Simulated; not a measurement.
# Sc4Ge8, r2SCAN: a self-consistent calculation at fixed positions

Program: an electronic-structure code (development build), plane waves with its own PAW datasets. The cell is disordered. It was generated, and needn't be a real material.

## Input

Lengths are in Å, energies in eV and positions fractional. Keys for the starting density, mixing and convergence are left out.

```yaml
crystal:
  lattice:
    - [4.219939, 0.103655, -0.437146]
    - [0.418585, 6.875186, -0.217939]
    - [0.273034, 0.247022, 6.831198]
  atoms:
    - { symbol: Sc, position: [0.614923, 0.162623, 0.338177] }
    - { symbol: Sc, position: [0.699319, 0.388414, 0.924469] }
    - { symbol: Sc, position: [0.425662, 0.554051, 0.543785] }
    - { symbol: Sc, position: [0.84734, 0.894964, 0.044117] }
    - { symbol: Ge, position: [0.915814, 0.520703, 0.301648] }
    - { symbol: Ge, position: [0.822416, 0.074617, 0.702996] }
    - { symbol: Ge, position: [0.176544, 0.902676, 0.413888] }
    - { symbol: Ge, position: [0.420142, 0.683587, 0.182115] }
    - { symbol: Ge, position: [0.295684, 0.205479, 0.654757] }
    - { symbol: Ge, position: [0.166544, 0.609362, 0.880136] }
    - { symbol: Ge, position: [0.235606, 0.172369, 0.001113] }
    - { symbol: Ge, position: [0.409007, 0.877364, 0.751066] }
kpoints:
  mp_grid: { grid: [4, 3, 3], shift: [0.5, 0.0, 0.5] }
magnetization:
  spin_polarized: false
scf:
  occupations: { method: fermi_dirac }
  lower_state_search: "off"
hamiltonian:
  pseudopotentials: { kind: paw }
  xc: r2scan
basis:
  ecutwfc: 500
```

## Result

- Free energy: -42982.7742 eV per cell, -3581.8978 eV per atom (its zero depends on the PAW datasets)
- Energy extrapolated to zero smearing: -42982.6589 eV per cell
- Valence electrons: 156
- k-points at the start of the run: 18
- Spin: not polarised

Electrons near each atom are the smooth valence density's integral over a sphere (radii in Å: Sc 1.40, Ge 1.40). The spheres may overlap, only waves up to 11 Å⁻¹ are summed, and the values aren't ionic charges.

| Atom | Electrons |
|---|---|
| Sc 1 | 9.70 |
| Sc 2 | 9.92 |
| Sc 3 | 9.96 |
| Sc 4 | 9.94 |
| Ge 5 | 13.15 |
| Ge 6 | 13.61 |
| Ge 7 | 13.31 |
| Ge 8 | 13.48 |
| Ge 9 | 13.67 |
| Ge 10 | 13.49 |
| Ge 11 | 13.30 |
| Ge 12 | 13.54 |

Long-wave Fourier components of the smooth valence density, as its integral over the cell times exp(-iG·r), in electrons:

| h k l | d, Å | Re | Im |
|---|---|---|---|
| 0 1 0 | 6.864 | 9.02 | 3.06 |
| 0 0 1 | 6.827 | 5.10 | 10.1 |
| 0 1 1 | 4.871 | 6.46 | 17.2 |
| 0 1 -1 | 4.811 | -19.3 | -12.3 |
| 1 0 0 | 4.219 | -7.22 | -22.1 |
| 1 1 0 | 3.745 | 10.9 | -3.08 |
| 1 0 -1 | 3.695 | -4.84 | 8.01 |
| 1 0 1 | 3.492 | 15.4 | -2.81 |
| 1 -1 0 | 3.460 | -10.1 | -1.18 |
| 0 2 0 | 3.432 | 5.69 | -19.9 |
| 0 0 2 | 3.414 | -8.85 | 7.28 |
| 1 1 -1 | 3.354 | -1.51 | 2.98 |
| 1 1 1 | 3.217 | -13.5 | 0.49 |
| 1 -1 -1 | 3.161 | 14.9 | 2.80 |

This state isn't known to be the ground state.
